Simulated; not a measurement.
# PtSe4SnCu2, r2SCAN +U with spin-orbit coupling: a self-consistent calculation at fixed positions

Program: an electronic-structure code (development build), plane waves with its own PAW datasets. The cell is a known structure type with other elements put in, at an estimated volume. It was generated, and needn't be a real material.

## Input

Lengths are in Å, energies in eV and positions fractional. Keys for the starting density, mixing and convergence are left out.

```yaml
crystal:
  lattice:
    - [0.0, 5.647094, 0.0]
    - [5.647094, 0.0, 0.0]
    - [2.823547, 2.823547, -5.636831]
  atoms:
    - { symbol: Pt, position: [0.0, 0.0, 0.0] }
    - { symbol: Se, position: [0.3702, 0.3702, 0.7384] }
    - { symbol: Se, position: [0.6298, 0.1086, 0.2616] }
    - { symbol: Se, position: [0.8914, 0.8914, 0.7384] }
    - { symbol: Se, position: [0.1086, 0.6298, 0.2616] }
    - { symbol: Sn, position: [0.5, 0.5, 0.0] }
    - { symbol: Cu, position: [0.75, 0.25, 0.5], spin: 1, spin_axis: [0.40874, 0.40874, -0.816] }
    - { symbol: Cu, position: [0.25, 0.75, 0.5], spin: 1, spin_axis: [0.40874, 0.40874, -0.816] }
kpoints:
  mp_grid: { grid: [4, 4, 3], shift: [0.0, 0.0, 0.5] }
magnetization:
  noncollinear: true
  spin_orbit: true
scf:
  occupations: { method: fermi_dirac }
hamiltonian:
  pseudopotentials: { kind: paw_fr }
  xc: r2scan
  hubbard:
    projectors: all-electron-ortho-atomic
    sites: [{ species: Cu, l: d, u_eff: 6.52 }]
basis:
  ecutwfc: 500
```

## Result

- Free energy: -53699.2421 eV per cell, -6712.4053 eV per atom (its zero depends on the PAW datasets)
- Energy extrapolated to zero smearing: -53699.1638 eV per cell
- Valence electrons: 134
- k-points at the start of the run: 26
- Spin: spinor wavefunctions, with every site's spin moment under 0.01 μB

Electrons near each atom are the smooth valence density's integral over a sphere (radii in Å: Pt 1.40, Se 1.40, Sn 1.40, Cu 1.40). The spheres may overlap, only waves up to 11 Å⁻¹ are summed, and the values aren't ionic charges.

| Atom | Electrons |
|---|---|
| Pt 1 | 17.11 |
| Se 2 | 15.20 |
| Se 3 | 15.20 |
| Se 4 | 15.21 |
| Se 5 | 15.20 |
| Sn 6 | 12.29 |
| Cu 7 | 18.64 |
| Cu 8 | 18.64 |

Eigenvalues of the Hubbard occupation matrices (spin and orbital together):

- Cu 7 3d: 0.98 0.98 0.99 0.99 0.99 0.99 0.99 0.99 0.99 0.99
- Cu 8 3d: 0.98 0.98 0.99 0.99 0.99 0.99 0.99 0.99 0.99 0.99

Long-wave Fourier components of the smooth valence density, as its integral over the cell times exp(-iG·r), in electrons:

| h k l | d, Å | Re | Im |
|---|---|---|---|
| 0 0 1 | 5.637 | -12.1 | 0.00 |
| 0 1 0 | 5.049 | 6.28 | 0.00 |
| 0 1 1 | 5.049 | 6.28 | 0.00 |
| 1 0 0 | 5.049 | 6.28 | 0.00 |
| 1 0 1 | 5.049 | 6.28 | 0.00 |
| 1 1 1 | 3.993 | -9.09 | 0.00 |
| 1 -1 0 | 3.993 | -9.09 | 0.00 |
| 1 1 0 | 3.258 | 50.6 | 45.4 |
| 1 1 2 | 3.258 | 50.6 | -45.4 |
| 1 -1 1 | 3.258 | 50.6 | 45.4 |
| 1 -1 -1 | 3.258 | 50.6 | -45.4 |
| 0 1 2 | 3.128 | 0.62 | 0.00 |
| 0 1 -1 | 3.128 | 0.62 | 0.00 |
| 1 0 2 | 3.128 | 0.62 | 0.00 |

This state isn't known to be the ground state.
